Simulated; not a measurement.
# H4Sn4Ga4Ca4, PBE: a self-consistent calculation at fixed positions

Program: an electronic-structure code (development build), plane waves with its own PAW datasets. The cell is strained, with displaced atoms. It was generated, and needn't be a real material.

## Input

Lengths are in Å, energies in eV and positions fractional. Keys for the starting density, mixing and convergence are left out.

```yaml
crystal:
  lattice:
    - [2.164585, 3.742031, -5.043262]
    - [-4.461493, 7.702512, 0.108591]
    - [2.155045, 3.878575, 5.143432]
  atoms:
    - { symbol: H, position: [0.332587, 0.323363, 0.302829] }
    - { symbol: H, position: [0.352139, 0.842516, 0.327595] }
    - { symbol: H, position: [0.849419, 0.339309, 0.833265] }
    - { symbol: H, position: [0.834971, 0.840504, 0.785348] }
    - { symbol: Sn, position: [0.451472, 0.171332, 0.864599] }
    - { symbol: Sn, position: [0.452536, 0.661062, 0.892279] }
    - { symbol: Sn, position: [0.922809, 0.182094, 0.401581] }
    - { symbol: Sn, position: [0.993124, 0.668474, 0.377921] }
    - { symbol: Ga, position: [0.006168, 0.322344, 0.649644] }
    - { symbol: Ga, position: [0.066694, 0.839064, 0.622484] }
    - { symbol: Ga, position: [0.520246, 0.320541, 0.130157] }
    - { symbol: Ga, position: [0.530971, 0.831677, 0.125454] }
    - { symbol: Ca, position: [0.993961, 0.997111, 0.008631] }
    - { symbol: Ca, position: [0.0572, 0.484711, 0.01301] }
    - { symbol: Ca, position: [0.564248, 0.9635, 0.513585] }
    - { symbol: Ca, position: [0.49008, 0.509589, 0.497781] }
kpoints:
  mp_grid: { grid: [3, 3, 3], shift: [0.0, 0.5, 0.5] }
magnetization:
  spin_polarized: false
scf:
  occupations: { method: fermi_dirac }
  lower_state_search: "off"
hamiltonian:
  pseudopotentials: { kind: paw }
  xc: pbe
basis:
  ecutwfc: 420
```

## Result

- Free energy: -46564.5094 eV per cell, -2910.2818 eV per atom (its zero depends on the PAW datasets)
- Energy extrapolated to zero smearing: -46564.4972 eV per cell
- Valence electrons: 152
- k-points at the start of the run: 14
- Spin: not polarised

Electrons near each atom are the smooth valence density's integral over a sphere (radii in Å: H 0.66, Sn 1.40, Ga 1.40, Ca 1.40). The spheres may overlap, only waves up to 11 Å⁻¹ are summed, and the values aren't ionic charges.

| Atom | Electrons |
|---|---|
| H 1 | 0.64 |
| H 2 | 0.61 |
| H 3 | 0.63 |
| H 4 | 0.63 |
| Sn 5 | 12.33 |
| Sn 6 | 12.38 |
| Sn 7 | 12.41 |
| Sn 8 | 12.31 |
| Ga 9 | 12.15 |
| Ga 10 | 12.12 |
| Ga 11 | 12.17 |
| Ga 12 | 12.00 |
| Ca 13 | 8.37 |
| Ca 14 | 8.40 |
| Ca 15 | 8.42 |
| Ca 16 | 8.40 |

Long-wave Fourier components of the smooth valence density, as its integral over the cell times exp(-iG·r), in electrons:

| h k l | d, Å | Re | Im |
|---|---|---|---|
| 0 1 0 | 7.679 | 0.11 | -0.12 |
| 0 1 1 | 6.202 | 1.39 | 0.38 |
| 0 0 1 | 6.104 | -0.30 | 1.48 |
| 1 1 0 | 6.043 | 6.57 | 4.55 |
| 1 0 0 | 6.034 | -0.85 | -2.33 |
| 1 0 -1 | 5.092 | -41.7 | -11.1 |
| 1 1 1 | 4.378 | -0.22 | 1.61 |
| 1 -1 -1 | 4.273 | 5.28 | -1.43 |
| 1 1 -1 | 4.215 | -11.1 | 0.18 |
| 0 2 1 | 4.114 | 1.97 | -0.20 |
| 1 2 0 | 4.042 | -0.36 | 0.79 |
| 1 -1 0 | 4.034 | -5.21 | 8.38 |
| 0 1 -1 | 4.029 | -4.30 | -3.61 |
| 0 2 0 | 3.840 | -19.7 | 7.58 |

This state isn't known to be the ground state.
